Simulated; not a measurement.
# Si2LuPt2, a composed functional: a self-consistent calculation at fixed positions

Program: an electronic-structure code (development build), plane waves with its own PAW datasets. The cell is strained, with displaced atoms. It was generated, and needn't be a real material.

## Input

Lengths are in Å, energies in eV and positions fractional. Keys for the starting density, mixing and convergence are left out.

```yaml
crystal:
  lattice:
    - [-0.000284, 4.022823, 0.000566]
    - [4.016515, -0.000284, 0.000292]
    - [2.007761, 2.010584, -4.879933]
  atoms:
    - { symbol: Si, position: [0.381621, 0.401377, 0.229438] }
    - { symbol: Si, position: [0.618483, 0.584929, 0.701306] }
    - { symbol: Lu, position: [0.080008, 0.988139, 0.92509] }
    - { symbol: Pt, position: [0.773863, 0.228628, 0.473614] }
    - { symbol: Pt, position: [0.271461, 0.834133, 0.456492] }
kpoints:
  mp_grid: { grid: [5, 5, 4], shift: [0.5, 0.5, 0.5] }
magnetization:
  spin_polarized: false
scf:
  occupations: { method: fermi_dirac, width: 0.0296 }
  lower_state_search: "off"
hamiltonian:
  pseudopotentials: { kind: paw }
  xc: { exchange: r2scan, correlation: pbesol }
basis:
  ecutwfc: 500
```

## Result

- Free energy: -41141.4031 eV per cell, -8228.2806 eV per atom (its zero depends on the PAW datasets)
- Energy extrapolated to zero smearing: -41141.4004 eV per cell
- Valence electrons: 69
- k-points at the start of the run: 50
- Spin: not polarised

Electrons near each atom are the smooth valence density's integral over a sphere (radii in Å: Si 1.40, Lu 1.40, Pt 1.40). The spheres may overlap, only waves up to 11 Å⁻¹ are summed, and the values aren't ionic charges.

| Atom | Electrons |
|---|---|
| Si 1 | 4.40 |
| Si 2 | 4.31 |
| Lu 3 | 22.92 |
| Pt 4 | 17.74 |
| Pt 5 | 17.75 |

Long-wave Fourier components of the smooth valence density, as its integral over the cell times exp(-iG·r), in electrons:

| h k l | d, Å | Re | Im |
|---|---|---|---|
| 0 0 1 | 4.880 | -10.3 | 3.12 |
| 1 0 0 | 3.720 | 14.3 | -9.31 |
| 1 0 1 | 3.719 | 15.5 | -1.24 |
| 0 1 0 | 3.715 | 24.4 | -0.33 |
| 0 1 1 | 3.714 | 7.69 | 9.39 |
| 1 -1 0 | 2.842 | -3.83 | -10.3 |
| 1 1 1 | 2.842 | -1.60 | 3.66 |
| 1 0 -1 | 2.530 | 10.3 | -13.2 |
| 1 0 2 | 2.529 | 16.8 | 7.55 |
| 0 1 -1 | 2.528 | 8.60 | -3.27 |
| 0 1 2 | 2.528 | 12.9 | 14.5 |
| 1 -1 -1 | 2.456 | 23.8 | -15.6 |
| 1 1 0 | 2.456 | 29.5 | -11.8 |
| 1 -1 1 | 2.456 | 30.6 | 2.86 |

This state isn't known to be the ground state.
